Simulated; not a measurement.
# Cs2YCl6Na, r2SCAN: a self-consistent calculation at fixed positions

Program: an electronic-structure code (development build), plane waves with its own PAW datasets. The cell is a slab in vacuum. It was generated, and needn't be a real material.

## Input

Lengths are in Å, energies in eV and positions fractional. Keys for the starting density, mixing and convergence are left out.

```yaml
crystal:
  lattice:
    - [7.772488, 0.0, 0.0]
    - [3.83037, -6.665554, 0.0]
    - [0.0, 0.0, 21.73350046]
  atoms:
    - { symbol: Cs, position: [0.291557, 0.281308, 0.39419116] }
    - { symbol: Cs, position: [0.945297, 0.978676, 0.53586436] }
    - { symbol: "Y", position: [0.311896, 0.300148, 0.60889871] }
    - { symbol: Cl, position: [0.802923, 0.295049, 0.39110129] }
    - { symbol: Cl, position: [0.470409, 0.43829, 0.53325046] }
    - { symbol: Cl, position: [0.466067, 0.975973, 0.53825567] }
    - { symbol: Cl, position: [0.819378, 0.800629, 0.39392458] }
    - { symbol: Cl, position: [0.303121, 0.809426, 0.39378381] }
    - { symbol: Cl, position: [0.964647, 0.463726, 0.53997745] }
    - { symbol: Na, position: [0.624555, 0.642942, 0.46190533] }
kpoints:
  mp_grid: { grid: [3, 3, 1], shift: [0.5, 0.5, 0.0] }
magnetization:
  spin_polarized: false
scf:
  occupations: { method: fermi_dirac, width: 0.0985 }
  lower_state_search: "off"
hamiltonian:
  pseudopotentials: { kind: paw }
  xc: r2scan
efield:
  axis: 3
  dipole_correction: true
basis:
  ecutwfc: 500
```

## Result

- Free energy: -23237.0432 eV per cell, -2323.7043 eV per atom (its zero depends on the PAW datasets)
- Energy extrapolated to zero smearing: -23236.8927 eV per cell
- Valence electrons: 80
- k-points at the start of the run: 5
- Spin: not polarised

Electrons near each atom are the smooth valence density's integral over a sphere (radii in Å: Cs 1.40, Y 1.40, Cl 1.28, Na 1.40). The spheres may overlap, only waves up to 11 Å⁻¹ are summed, and the values aren't ionic charges.

| Atom | Electrons |
|---|---|
| Cs 1 | 6.66 |
| Cs 2 | 6.66 |
| Y 3 | 8.65 |
| Cl 4 | 6.09 |
| Cl 5 | 6.20 |
| Cl 6 | 6.20 |
| Cl 7 | 6.10 |
| Cl 8 | 6.12 |
| Cl 9 | 6.17 |
| Na 10 | 8.28 |

Long-wave Fourier components of the smooth valence density, as its integral over the cell times exp(-iG·r), in electrons:

| h k l | d, Å | Re | Im |
|---|---|---|---|
| 0 0 1 | 21.733 | -68.8 | -7.22 |
| 0 0 2 | 10.867 | 41.3 | 9.50 |
| 0 0 3 | 7.245 | -11.0 | -4.65 |
| 1 0 0 | 6.739 | -7.92 | -2.01 |
| 1 1 0 | 6.690 | -8.51 | -1.25 |
| 0 1 0 | 6.666 | -5.53 | -4.72 |
| 1 0 1 | 6.437 | 12.9 | -0.94 |
| 1 0 -1 | 6.437 | 1.47 | 1.39 |
| 1 1 1 | 6.394 | 0.75 | -1.79 |
| 1 1 -1 | 6.394 | 12.7 | 6.26 |
| 0 1 1 | 6.373 | 11.6 | 1.63 |
| 0 1 -1 | 6.373 | -1.57 | 3.65 |
| 1 0 2 | 5.727 | -14.3 | 5.00 |
| 1 0 -2 | 5.727 | 3.43 | 2.84 |

This state isn't known to be the ground state.
